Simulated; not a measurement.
# ZnY, LDA: a self-consistent calculation at fixed positions

Program: an electronic-structure code (development build), plane waves with its own PAW datasets. The cell matches entry 1527222 of the Crystallography Open Database, at 0.972 times its volume per atom.

## Input

Lengths are in Å, energies in eV and positions fractional. Keys for the starting density, mixing and convergence are left out.

```yaml
crystal:
  lattice:
    - [3.54380624, 0.0, 0.0]
    - [0.0, 3.54380624, 0.0]
    - [0.0, 0.0, 3.54380624]
  atoms:
    - { symbol: Zn, position: [0.5, 0.5, 0.5] }
    - { symbol: "Y", position: [0.0, 0.0, 0.0] }
kpoints:
  mp_grid: { grid: [5, 5, 5], shift: [0.0, 0.0, 0.0] }
magnetization:
  spin_polarized: false
scf:
  occupations: { method: fermi_dirac }
  lower_state_search: "off"
hamiltonian:
  pseudopotentials: { kind: paw }
  xc: lda
basis:
  ecutwfc: 420
```

## Result

- Free energy: -6992.5318 eV per cell, -3496.2659 eV per atom (its zero depends on the PAW datasets)
- Energy extrapolated to zero smearing: -6992.4896 eV per cell
- Valence electrons: 23
- k-points at the start of the run: 10
- Spin: not polarised

Electrons near each atom are the smooth valence density's integral over a sphere (radii in Å: Zn 1.40, Y 1.40). The spheres may overlap, only waves up to 11 Å⁻¹ are summed, and the values aren't ionic charges.

| Atom | Electrons |
|---|---|
| Zn 1 | 11.31 |
| Y 2 | 8.95 |

Long-wave Fourier components of the smooth valence density, as its integral over the cell times exp(-iG·r), in electrons:

| h k l | d, Å | Re | Im |
|---|---|---|---|
| 0 0 1 | 3.544 | -3.01 | 0.00 |
| 0 1 0 | 3.544 | -3.01 | 0.00 |
| 1 0 0 | 3.544 | -3.01 | 0.00 |
| 0 1 1 | 2.506 | 11.7 | 0.00 |
| 0 1 -1 | 2.506 | 11.7 | 0.00 |
| 1 0 1 | 2.506 | 11.7 | 0.00 |
| 1 0 -1 | 2.506 | 11.7 | 0.00 |
| 1 1 0 | 2.506 | 11.7 | 0.00 |
| 1 -1 0 | 2.506 | 11.7 | 0.00 |
| 1 1 1 | 2.046 | -3.38 | 0.00 |
| 1 1 -1 | 2.046 | -3.38 | 0.00 |
| 1 -1 1 | 2.046 | -3.38 | 0.00 |
| 1 -1 -1 | 2.046 | -3.38 | 0.00 |
| 0 0 2 | 1.772 | 7.87 | 0.00 |

This state isn't known to be the ground state.
